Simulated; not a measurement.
# Tl6Cl2O2, PBE: a self-consistent calculation at fixed positions

Program: an electronic-structure code (development build), plane waves with its own PAW datasets. The cell is a known structure type with other elements put in, at an estimated volume. It was generated, and needn't be a real material.

## Input

Lengths are in Å, energies in eV and positions fractional. Keys for the starting density, mixing and convergence are left out.

```yaml
crystal:
  lattice:
    - [3.412844, 5.911218, 0.0]
    - [-3.412844, 5.911218, 0.0]
    - [0.0, 0.0, 6.074224]
  atoms:
    - { symbol: Tl, position: [0.16078, 0.16078, 0.25] }
    - { symbol: Tl, position: [0.83922, 0.32156, 0.75] }
    - { symbol: Tl, position: [0.67844, 0.16078, 0.25] }
    - { symbol: Tl, position: [0.83922, 0.83922, 0.75] }
    - { symbol: Tl, position: [0.16078, 0.67844, 0.25] }
    - { symbol: Tl, position: [0.32156, 0.83922, 0.75] }
    - { symbol: Cl, position: [0.66667, 0.66666, 0.25] }
    - { symbol: Cl, position: [0.33333, 0.33334, 0.75] }
    - { symbol: O, position: [0.0, 0.0, 0.0] }
    - { symbol: O, position: [0.0, 0.0, 0.5] }
kpoints:
  mp_grid: { grid: [3, 3, 3], shift: [0.0, 0.0, 0.0] }
magnetization:
  spin_polarized: false
scf:
  occupations: { method: fermi_dirac }
  lower_state_search: "off"
hamiltonian:
  pseudopotentials: { kind: paw }
  xc: pbe
basis:
  ecutwfc: 420
```

## Result

- Free energy: -71960.2245 eV per cell, -7196.0224 eV per atom (its zero depends on the PAW datasets)
- Energy extrapolated to zero smearing: -71960.2243 eV per cell
- Valence electrons: 104
- k-points at the start of the run: 6
- Spin: not polarised

Electrons near each atom are the smooth valence density's integral over a sphere (radii in Å: Tl 1.40, Cl 1.28, O 0.95). The spheres may overlap, only waves up to 11 Å⁻¹ are summed, and the values aren't ionic charges.

| Atom | Electrons |
|---|---|
| Tl 1 | 11.24 |
| Tl 2 | 11.24 |
| Tl 3 | 11.24 |
| Tl 4 | 11.24 |
| Tl 5 | 11.24 |
| Tl 6 | 11.24 |
| Cl 7 | 6.14 |
| Cl 8 | 6.14 |
| O 9 | 5.60 |
| O 10 | 5.60 |

Long-wave Fourier components of the smooth valence density, as its integral over the cell times exp(-iG·r), in electrons:

| h k l | d, Å | Re | Im |
|---|---|---|---|
| 0 1 0 | 5.911 | 18.7 | 0.00 |
| 1 1 0 | 5.911 | 18.7 | 0.00 |
| 1 0 0 | 5.911 | 18.7 | 0.00 |
| 1 1 1 | 4.236 | 5.98 | 0.00 |
| 1 1 -1 | 4.236 | -5.98 | 0.00 |
| 0 1 1 | 4.236 | -5.98 | 0.00 |
| 0 1 -1 | 4.236 | 5.98 | 0.00 |
| 1 0 1 | 4.236 | -5.98 | 0.00 |
| 1 0 -1 | 4.236 | 5.98 | 0.00 |
| 1 2 0 | 3.413 | 2.78 | 0.00 |
| 1 -1 0 | 3.413 | 2.78 | 0.00 |
| 2 1 0 | 3.413 | 2.78 | 0.00 |
| 0 0 2 | 3.037 | -40.2 | 0.00 |
| 0 2 0 | 2.956 | -14.8 | 0.00 |

This state isn't known to be the ground state.
